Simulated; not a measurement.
# Au4Ba2P8, PBE: a self-consistent calculation at fixed positions

Program: an electronic-structure code (development build), plane waves with its own PAW datasets. The cell is strained, with displaced atoms. It was generated, and needn't be a real material.

## Input

Lengths are in Å, energies in eV and positions fractional. Keys for the starting density, mixing and convergence are left out.

```yaml
crystal:
  lattice:
    - [-3.060302, 4.313554, 0.264181]
    - [2.596165, 0.309682, 10.426191]
    - [3.10825, 4.348795, -0.027072]
  atoms:
    - { symbol: Au, position: [0.253594, 0.582589, 0.997594] }
    - { symbol: Au, position: [0.950405, 0.925719, 0.288479] }
    - { symbol: Au, position: [0.685141, 0.427788, 0.02096] }
    - { symbol: Au, position: [0.045, 0.056682, 0.735601] }
    - { symbol: Ba, position: [0.156087, 0.259906, 0.119271] }
    - { symbol: Ba, position: [0.833845, 0.756438, 0.861362] }
    - { symbol: P, position: [0.155208, 0.605492, 0.382951] }
    - { symbol: P, position: [0.485704, 0.584162, 0.491139] }
    - { symbol: P, position: [0.467608, 0.897819, 0.486934] }
    - { symbol: P, position: [0.371994, 0.910991, 0.164465] }
    - { symbol: P, position: [0.891572, 0.421258, 0.544036] }
    - { symbol: P, position: [0.572909, 0.406688, 0.479176] }
    - { symbol: P, position: [0.471772, 0.089187, 0.567745] }
    - { symbol: P, position: [0.615665, 0.103165, 0.867465] }
kpoints:
  mp_grid: { grid: [4, 2, 4], shift: [0.5, 0.5, 0.0] }
magnetization:
  spin_polarized: false
scf:
  occupations: { method: fermi_dirac }
  lower_state_search: "off"
hamiltonian:
  pseudopotentials: { kind: paw }
  xc: pbe
basis:
  ecutwfc: 420
```

## Result

- Free energy: -70542.6216 eV per cell, -5038.7587 eV per atom (its zero depends on the PAW datasets)
- Energy extrapolated to zero smearing: -70542.5878 eV per cell
- Valence electrons: 136
- k-points at the start of the run: 16
- Spin: not polarised

Electrons near each atom are the smooth valence density's integral over a sphere (radii in Å: Au 1.40, Ba 1.40, P 1.39). The spheres may overlap, only waves up to 11 Å⁻¹ are summed, and the values aren't ionic charges.

| Atom | Electrons |
|---|---|
| Au 1 | 18.25 |
| Au 2 | 18.19 |
| Au 3 | 18.05 |
| Au 4 | 18.28 |
| Ba 5 | 7.40 |
| Ba 6 | 7.41 |
| P 7 | 5.73 |
| P 8 | 5.17 |
| P 9 | 5.21 |
| P 10 | 5.39 |
| P 11 | 5.34 |
| P 12 | 5.66 |
| P 13 | 5.47 |
| P 14 | 5.07 |

Long-wave Fourier components of the smooth valence density, as its integral over the cell times exp(-iG·r), in electrons:

| h k l | d, Å | Re | Im |
|---|---|---|---|
| 0 1 0 | 10.525 | 0.65 | 3.31 |
| 0 2 0 | 5.262 | 37.4 | 2.32 |
| 1 0 0 | 4.964 | 16.5 | -1.57 |
| 0 0 1 | 4.959 | 19.6 | -2.19 |
| 0 1 1 | 4.860 | -15.8 | 3.68 |
| 1 -1 0 | 4.730 | 18.8 | -4.23 |
| 1 0 1 | 4.326 | -3.13 | -1.57 |
| 1 1 0 | 4.283 | 30.4 | 2.98 |
| 0 1 -1 | 4.186 | -30.3 | -5.97 |
| 1 1 1 | 4.082 | 18.3 | 2.33 |
| 0 2 1 | 4.014 | 26.1 | -2.91 |
| 1 -1 1 | 3.925 | -4.84 | 2.02 |
| 1 -2 0 | 3.867 | 34.7 | 1.33 |
| 0 3 0 | 3.508 | 4.98 | 1.46 |

This state isn't known to be the ground state.
